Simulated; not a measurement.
# As2I5, r2SCAN: a self-consistent calculation at fixed positions

Program: an electronic-structure code (development build), plane waves with its own PAW datasets. The cell is a crystal's, with a point defect. It was generated, and needn't be a real material.

## Input

Lengths are in Å, energies in eV and positions fractional. Keys for the starting density, mixing and convergence are left out.

```yaml
crystal:
  lattice:
    - [3.151854, -2.492306, -6.021683]
    - [-0.019021, 4.042049, -6.040806]
    - [5.128978, 6.512943, -0.007508]
  atoms:
    - { symbol: As, position: [0.194945, 0.589381, 0.602297] }
    - { symbol: As, position: [0.795846, 0.407, 0.404139] }
    - { symbol: I, position: [0.425346, 0.831715, 0.248582] }
    - { symbol: I, position: [0.737414, 0.200629, 0.244476] }
    - { symbol: I, position: [0.573218, 0.178997, 0.73695] }
    - { symbol: I, position: [0.252245, 0.802321, 0.760936] }
    - { symbol: I, position: [0.945418, 0.478229, 0.773324] }
kpoints:
  mp_grid: { grid: [3, 4, 3], shift: [0.5, 0.5, 0.5] }
magnetization:
  spin_polarized: false
scf:
  occupations: { method: fermi_dirac }
  lower_state_search: "off"
hamiltonian:
  pseudopotentials: { kind: paw }
  xc: r2scan
basis:
  ecutwfc: 500
```

## Result

- Free energy: -47369.4639 eV per cell, -6767.0663 eV per atom (its zero depends on the PAW datasets)
- Energy extrapolated to zero smearing: -47369.3968 eV per cell
- Valence electrons: 115
- k-points at the start of the run: 18
- Spin: not polarised

Electrons near each atom are the smooth valence density's integral over a sphere (radii in Å: As 1.40, I 1.40). The spheres may overlap, only waves up to 11 Å⁻¹ are summed, and the values aren't ionic charges.

| Atom | Electrons |
|---|---|
| As 1 | 13.87 |
| As 2 | 13.76 |
| I 3 | 15.05 |
| I 4 | 15.07 |
| I 5 | 15.06 |
| I 6 | 15.06 |
| I 7 | 15.08 |

Long-wave Fourier components of the smooth valence density, as its integral over the cell times exp(-iG·r), in electrons:

| h k l | d, Å | Re | Im |
|---|---|---|---|
| 0 0 1 | 7.164 | -19.6 | 15.4 |
| 0 1 1 | 6.039 | 7.68 | -13.6 |
| 1 1 0 | 6.032 | 20.6 | -5.90 |
| 1 0 0 | 6.025 | -5.58 | 5.03 |
| 0 1 0 | 5.444 | -13.7 | -2.70 |
| 1 0 -1 | 5.416 | -28.7 | -15.5 |
| 1 1 1 | 5.415 | -31.9 | -14.1 |
| 1 1 -1 | 4.088 | 18.2 | 8.57 |
| 1 0 1 | 4.083 | 19.1 | 12.1 |
| 0 1 2 | 4.080 | -5.25 | -2.42 |
| 1 2 1 | 3.634 | -12.4 | 11.3 |
| 1 -1 -1 | 3.631 | -2.32 | 11.4 |
| 2 1 0 | 3.620 | -5.22 | -7.35 |
| 0 0 2 | 3.582 | -49.8 | 1.73 |

This state isn't known to be the ground state.
